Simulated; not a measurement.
# Rh2Sn4, r2SCAN: a self-consistent calculation at fixed positions

Program: an electronic-structure code (development build), plane waves with its own PAW datasets. The cell is strained, with displaced atoms. It was generated, and needn't be a real material.

## Input

Lengths are in Å, energies in eV and positions fractional. Keys for the starting density, mixing and convergence are left out.

```yaml
crystal:
  lattice:
    - [-3.286282, 3.234083, 2.877979]
    - [3.338159, -3.232458, 2.934955]
    - [3.293645, 3.239821, -2.876137]
  atoms:
    - { symbol: Rh, position: [0.243574, 0.251525, 0.995242] }
    - { symbol: Rh, position: [0.76897, 0.794599, 0.048543] }
    - { symbol: Sn, position: [0.602121, 0.160744, 0.828168] }
    - { symbol: Sn, position: [0.209115, 0.365778, 0.538669] }
    - { symbol: Sn, position: [0.314208, 0.830942, 0.218901] }
    - { symbol: Sn, position: [0.811102, 0.663965, 0.461463] }
kpoints:
  mp_grid: { grid: [4, 4, 4], shift: [0.5, 0.0, 0.0] }
magnetization:
  spin_polarized: false
scf:
  occupations: { method: fermi_dirac }
  lower_state_search: "off"
hamiltonian:
  pseudopotentials: { kind: paw }
  xc: r2scan
basis:
  ecutwfc: 500
```

## Result

- Free energy: -36986.3227 eV per cell, -6164.3871 eV per atom (its zero depends on the PAW datasets)
- Energy extrapolated to zero smearing: -36986.2826 eV per cell
- Valence electrons: 90
- k-points at the start of the run: 32
- Spin: not polarised

Electrons near each atom are the smooth valence density's integral over a sphere (radii in Å: Rh 1.40, Sn 1.40). The spheres may overlap, only waves up to 11 Å⁻¹ are summed, and the values aren't ionic charges.

| Atom | Electrons |
|---|---|
| Rh 1 | 16.34 |
| Rh 2 | 16.35 |
| Sn 3 | 12.29 |
| Sn 4 | 12.25 |
| Sn 5 | 12.24 |
| Sn 6 | 12.30 |

Long-wave Fourier components of the smooth valence density, as the integral over the cell of the density times exp(-iG·r), in electrons:

| h k l | d, Å | Re | Im |
|---|---|---|---|
| 0 0 1 | 4.638 | 13.4 | -4.82 |
| 1 -1 0 | 4.627 | 19.2 | -1.73 |
| 0 1 0 | 4.410 | 1.95 | 0.91 |
| 1 0 -1 | 4.333 | -3.33 | 4.89 |
| 1 0 0 | 4.326 | -3.71 | -3.84 |
| 0 1 -1 | 4.324 | -6.07 | -3.03 |
| 1 -1 -1 | 3.316 | 8.13 | 2.24 |
| 1 -1 1 | 3.237 | 6.02 | -1.50 |
| 1 1 -1 | 2.906 | 8.99 | 5.25 |
| 0 1 1 | 2.651 | 30.7 | -4.38 |
| 1 -2 0 | 2.646 | -16.5 | -2.08 |
| 1 0 -2 | 2.616 | 17.4 | 5.60 |
| 2 -1 -1 | 2.613 | -21.8 | -3.67 |
| 1 0 1 | 2.612 | -10.0 | -2.30 |

This state isn't known to be the ground state.
